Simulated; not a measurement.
# Pd2Cu2Se10Rb2, PBE: a self-consistent calculation at fixed positions

Program: an electronic-structure code (development build), plane waves with its own PAW datasets. The cell is strained, with displaced atoms. It was generated, and needn't be a real material.

## Input

Lengths are in Å, energies in eV and positions fractional. Keys for the starting density, mixing and convergence are left out.

```yaml
crystal:
  lattice:
    - [6.120719, -0.025617, -0.13552]
    - [-0.029771, 7.096988, -0.09163]
    - [-2.062701, -0.102963, 8.729798]
  atoms:
    - { symbol: Pd, position: [0.513672, 0.027782, 0.487895] }
    - { symbol: Pd, position: [0.52091, 0.457285, 0.481528] }
    - { symbol: Cu, position: [0.158423, 0.250726, 0.608151] }
    - { symbol: Cu, position: [0.847049, 0.777145, 0.380872] }
    - { symbol: Se, position: [0.69737, 0.242922, 0.623076] }
    - { symbol: Se, position: [0.242445, 0.771243, 0.368923] }
    - { symbol: Se, position: [0.69768, 0.286584, 0.868835] }
    - { symbol: Se, position: [0.279679, 0.787419, 0.102275] }
    - { symbol: Se, position: [0.054783, 0.739254, 0.652092] }
    - { symbol: Se, position: [0.963959, 0.241592, 0.360363] }
    - { symbol: Se, position: [0.322238, 0.963127, 0.729933] }
    - { symbol: Se, position: [0.676902, 0.486689, 0.298714] }
    - { symbol: Se, position: [0.728592, 0.038809, 0.308193] }
    - { symbol: Se, position: [0.302226, 0.532265, 0.707184] }
    - { symbol: Rb, position: [0.229222, 0.257631, 0.054998] }
    - { symbol: Rb, position: [0.744542, 0.749078, 0.970738] }
kpoints:
  mp_grid: { grid: [3, 3, 2], shift: [0.5, 0.5, 0.0] }
magnetization:
  spin_polarized: false
scf:
  occupations: { method: fermi_dirac }
  lower_state_search: "off"
hamiltonian:
  pseudopotentials: { kind: paw }
  xc: pbe
basis:
  ecutwfc: 420
```

## Result

- Free energy: -88420.6758 eV per cell, -5526.2922 eV per atom (its zero depends on the PAW datasets)
- Energy extrapolated to zero smearing: -88420.6646 eV per cell
- Valence electrons: 252
- k-points at the start of the run: 10
- Spin: not polarised

Electrons near each atom are the smooth valence density's integral over a sphere (radii in Å: Pd 1.40, Cu 1.40, Se 1.40, Rb 1.40). The spheres may overlap, only waves up to 11 Å⁻¹ are summed, and the values aren't ionic charges.

| Atom | Electrons |
|---|---|
| Pd 1 | 17.82 |
| Pd 2 | 17.87 |
| Cu 3 | 18.80 |
| Cu 4 | 19.09 |
| Se 5 | 16.05 |
| Se 6 | 15.04 |
| Se 7 | 15.13 |
| Se 8 | 14.93 |
| Se 9 | 15.49 |
| Se 10 | 15.64 |
| Se 11 | 15.13 |
| Se 12 | 15.47 |
| Se 13 | 15.99 |
| Se 14 | 15.41 |
| Rb 15 | 7.48 |
| Rb 16 | 7.49 |

Long-wave Fourier components of the smooth valence density, as its integral over the cell times exp(-iG·r), in electrons:

| h k l | d, Å | Re | Im |
|---|---|---|---|
| 0 0 1 | 8.680 | -78.9 | -2.21 |
| 0 1 0 | 7.095 | 4.89 | -6.05 |
| 1 0 0 | 5.925 | -14.5 | 0.81 |
| 1 0 -1 | 5.593 | -31.9 | -1.03 |
| 0 1 -1 | 5.564 | -27.0 | 18.8 |
| 0 1 1 | 5.425 | 21.5 | 4.55 |
| 1 -1 0 | 4.580 | -24.5 | -13.7 |
| 1 1 0 | 4.516 | 32.3 | 7.62 |
| 1 0 1 | 4.405 | 34.8 | -12.4 |
| 1 1 -1 | 4.399 | 11.4 | -12.7 |
| 1 -1 -1 | 4.385 | -15.8 | 12.6 |
| 0 0 2 | 4.340 | -5.69 | 11.4 |
| 1 0 -2 | 4.016 | 46.6 | 4.69 |
| 1 -1 1 | 3.783 | 5.46 | -10.3 |

This state isn't known to be the ground state.
